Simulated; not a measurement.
# PtO, a composed functional: a self-consistent calculation at fixed positions

Program: an electronic-structure code (development build), plane waves with its own PAW datasets. The cell is a known structure type with other elements put in, at an estimated volume. It was generated, and needn't be a real material.

## Input

Lengths are in Å, energies in eV and positions fractional. Keys for the starting density, mixing and convergence are left out.

```yaml
crystal:
  lattice:
    - [3.084629, 0.0, 0.0]
    - [0.0, 3.084629, 0.0]
    - [0.0, 0.0, 5.34669]
  atoms:
    - { symbol: Pt, position: [0.0, 0.0, 0.0] }
    - { symbol: O, position: [0.5, 0.5, 0.5] }
kpoints:
  mp_grid: { grid: [4, 4, 2], shift: [0, 0, 0] }
magnetization:
  spin_polarized: false
scf:
  occupations: { method: fermi_dirac }
hamiltonian:
  pseudopotentials: { kind: paw }
  xc: { preset: r2scan0, exx: 0.118 }
basis:
  ecutwfc: 500
```

## Result

The hybrid ran on the mesh above. Its free energy and density were then corrected to a 6×6×4 mesh, by adding the change that an r2SCAN run showed between the two meshes.

- Free energy: -13093.6012 eV per cell, -6546.8006 eV per atom (its zero depends on the PAW datasets)
- Valence electrons: 24
- k-points at the start of the run: 12
- Spin: not polarised

Electrons near each atom are the smooth valence density's integral over a sphere (radii in Å: Pt 1.40, O 0.95). The spheres may overlap, only waves up to 11 Å⁻¹ are summed, and the values aren't ionic charges.

| Atom | Electrons |
|---|---|
| Pt 1 | 16.32 |
| O 2 | 5.11 |

Long-wave Fourier components of the smooth valence density, as the integral over the cell of the density times exp(-iG·r), in electrons:

| h k l | d, Å | Re | Im |
|---|---|---|---|
| 0 0 1 | 5.347 | 9.53 | 0.00 |
| 0 1 0 | 3.085 | 6.59 | 0.00 |
| 1 0 0 | 3.085 | 6.59 | 0.00 |
| 0 0 2 | 2.673 | 13.6 | 0.00 |
| 0 1 1 | 2.672 | 13.5 | 0.00 |
| 0 1 -1 | 2.672 | 13.5 | 0.00 |
| 1 0 1 | 2.672 | 13.5 | 0.00 |
| 1 0 -1 | 2.672 | 13.5 | 0.00 |
| 1 1 0 | 2.181 | 10.6 | 0.00 |
| 1 -1 0 | 2.181 | 10.6 | 0.00 |
| 0 1 2 | 2.020 | 3.90 | 0.00 |
| 0 1 -2 | 2.020 | 3.90 | 0.00 |
| 1 0 2 | 2.020 | 3.90 | 0.00 |
| 1 0 -2 | 2.020 | 3.90 | 0.00 |

This state isn't known to be the ground state.
